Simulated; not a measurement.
# RuO2Na, PBE: a self-consistent calculation at fixed positions

Program: an electronic-structure code (development build), plane waves with its own PAW datasets. The cell is a known structure type with other elements put in, at an estimated volume. It was generated, and needn't be a real material.

## Input

Lengths are in Å, energies in eV and positions fractional. Keys for the starting density, mixing and convergence are left out.

```yaml
crystal:
  lattice:
    - [1.669731, 2.892054, 0.0]
    - [-1.669731, 2.892054, 0.0]
    - [-1.669731, 0.964014, 6.297051]
  atoms:
    - { symbol: Ru, position: [0.5, 0.0, 0.5] }
    - { symbol: O, position: [0.104, 0.792, 0.312] }
    - { symbol: O, position: [0.896, 0.208, 0.688] }
    - { symbol: Na, position: [0.0, 0.0, 0.0] }
kpoints:
  mp_grid: { grid: [6, 6, 3], shift: [0.0, 0.0, 0.5] }
magnetization:
  spin_polarized: false
scf:
  occupations: { method: fermi_dirac }
  lower_state_search: "off"
hamiltonian:
  pseudopotentials: { kind: paw }
  xc: pbe
basis:
  ecutwfc: 420
```

## Result

- Free energy: -8497.0849 eV per cell, -2124.2712 eV per atom (its zero depends on the PAW datasets)
- Energy extrapolated to zero smearing: -8496.9883 eV per cell
- Valence electrons: 37
- k-points at the start of the run: 34
- Spin: not polarised

Electrons near each atom are the smooth valence density's integral over a sphere (radii in Å: Ru 1.40, O 0.95, Na 1.40). The spheres may overlap, only waves up to 11 Å⁻¹ are summed, and the values aren't ionic charges.

| Atom | Electrons |
|---|---|
| Ru 1 | 14.67 |
| O 2 | 5.55 |
| O 3 | 5.55 |
| Na 4 | 8.79 |

Long-wave Fourier components of the smooth valence density, as its integral over the cell times exp(-iG·r), in electrons:

| h k l | d, Å | Re | Im |
|---|---|---|---|
| 0 0 1 | 6.297 | -10.3 | 0.00 |
| 0 0 2 | 3.148 | 9.86 | 0.00 |
| 0 1 1 | 2.859 | 4.31 | 0.00 |
| 1 1 0 | 2.859 | 4.31 | 0.00 |
| 1 0 0 | 2.859 | 4.31 | 0.00 |
| 0 1 0 | 2.765 | 17.6 | 0.00 |
| 1 1 1 | 2.765 | 17.6 | 0.00 |
| 1 0 -1 | 2.765 | 17.6 | 0.00 |
| 0 1 2 | 2.466 | 7.42 | 0.00 |
| 1 0 1 | 2.466 | 7.42 | 0.00 |
| 1 1 -1 | 2.466 | 7.42 | 0.00 |
| 1 1 2 | 2.296 | -8.20 | 0.00 |
| 0 1 -1 | 2.296 | -8.20 | 0.00 |
| 1 0 -2 | 2.296 | -8.20 | 0.00 |

This state isn't known to be the ground state.
